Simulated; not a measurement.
# ReO6MgSr2, PBE: a self-consistent calculation at fixed positions

Program: an electronic-structure code (development build), plane waves with its own PAW datasets. The cell is strained, with displaced atoms. It was generated, and needn't be a real material.

## Input

Lengths are in Å, energies in eV and positions fractional. Keys for the starting density, mixing and convergence are left out.

```yaml
crystal:
  lattice:
    - [-0.036995, 5.63738, 0.030245]
    - [5.685211, -0.036995, 0.002241]
    - [2.822514, 2.778684, -3.985432]
  atoms:
    - { symbol: Re, position: [0.044856, 0.024569, 0.943573] }
    - { symbol: O, position: [0.215438, 0.223407, 0.998954] }
    - { symbol: O, position: [0.25597, 0.742286, 0.022158] }
    - { symbol: O, position: [0.733528, 0.793878, 0.948353] }
    - { symbol: O, position: [0.713217, 0.214287, 0.012261] }
    - { symbol: Mg, position: [0.549431, 0.520942, 0.007702] }
    - { symbol: O, position: [0.264161, 0.313134, 0.431338] }
    - { symbol: O, position: [0.801829, 0.741083, 0.496143] }
    - { symbol: Sr, position: [0.749048, 0.267053, 0.47937] }
    - { symbol: Sr, position: [0.274958, 0.71946, 0.430349] }
kpoints:
  mp_grid: { grid: [4, 4, 5], shift: [0.5, 0.5, 0.0] }
magnetization:
  spin_polarized: false
scf:
  occupations: { method: fermi_dirac }
  lower_state_search: "off"
hamiltonian:
  pseudopotentials: { kind: paw }
  xc: pbe
basis:
  ecutwfc: 420
```

## Result

- Free energy: -23289.7130 eV per cell, -2328.9713 eV per atom (its zero depends on the PAW datasets)
- Energy extrapolated to zero smearing: -23289.6403 eV per cell
- Valence electrons: 81
- k-points at the start of the run: 40
- Spin: not polarised

Electrons near each atom are the smooth valence density's integral over a sphere (radii in Å: Re 1.40, O 0.95, Mg 1.40, Sr 1.40). The spheres may overlap, only waves up to 11 Å⁻¹ are summed, and the values aren't ionic charges.

| Atom | Electrons |
|---|---|
| Re 1 | 14.24 |
| O 2 | 5.82 |
| O 3 | 5.69 |
| O 4 | 5.77 |
| O 5 | 5.64 |
| Mg 6 | 11.29 |
| O 7 | 5.76 |
| O 8 | 5.62 |
| Sr 9 | 8.02 |
| Sr 10 | 8.23 |

Long-wave Fourier components of the smooth valence density, as its integral over the cell times exp(-iG·r), in electrons:

| h k l | d, Å | Re | Im |
|---|---|---|---|
| 0 1 0 | 4.636 | 1.59 | -0.06 |
| 0 1 1 | 4.633 | 8.79 | 5.11 |
| 1 0 0 | 4.632 | 1.97 | -0.54 |
| 1 0 1 | 4.585 | -4.09 | 3.29 |
| 1 -1 0 | 4.029 | 15.3 | 0.95 |
| 0 0 1 | 4.002 | 16.1 | -2.03 |
| 1 1 1 | 3.977 | 16.0 | -10.6 |
| 1 -1 -1 | 2.849 | 12.6 | -5.48 |
| 0 2 1 | 2.842 | 13.1 | -1.81 |
| 1 1 0 | 2.832 | 13.5 | -2.18 |
| 1 -1 1 | 2.829 | 14.3 | 4.46 |
| 2 0 1 | 2.818 | 13.1 | -11.1 |
| 1 1 2 | 2.809 | 12.2 | -1.69 |
| 1 -2 -1 | 2.434 | 0.10 | -0.70 |

This state isn't known to be the ground state.
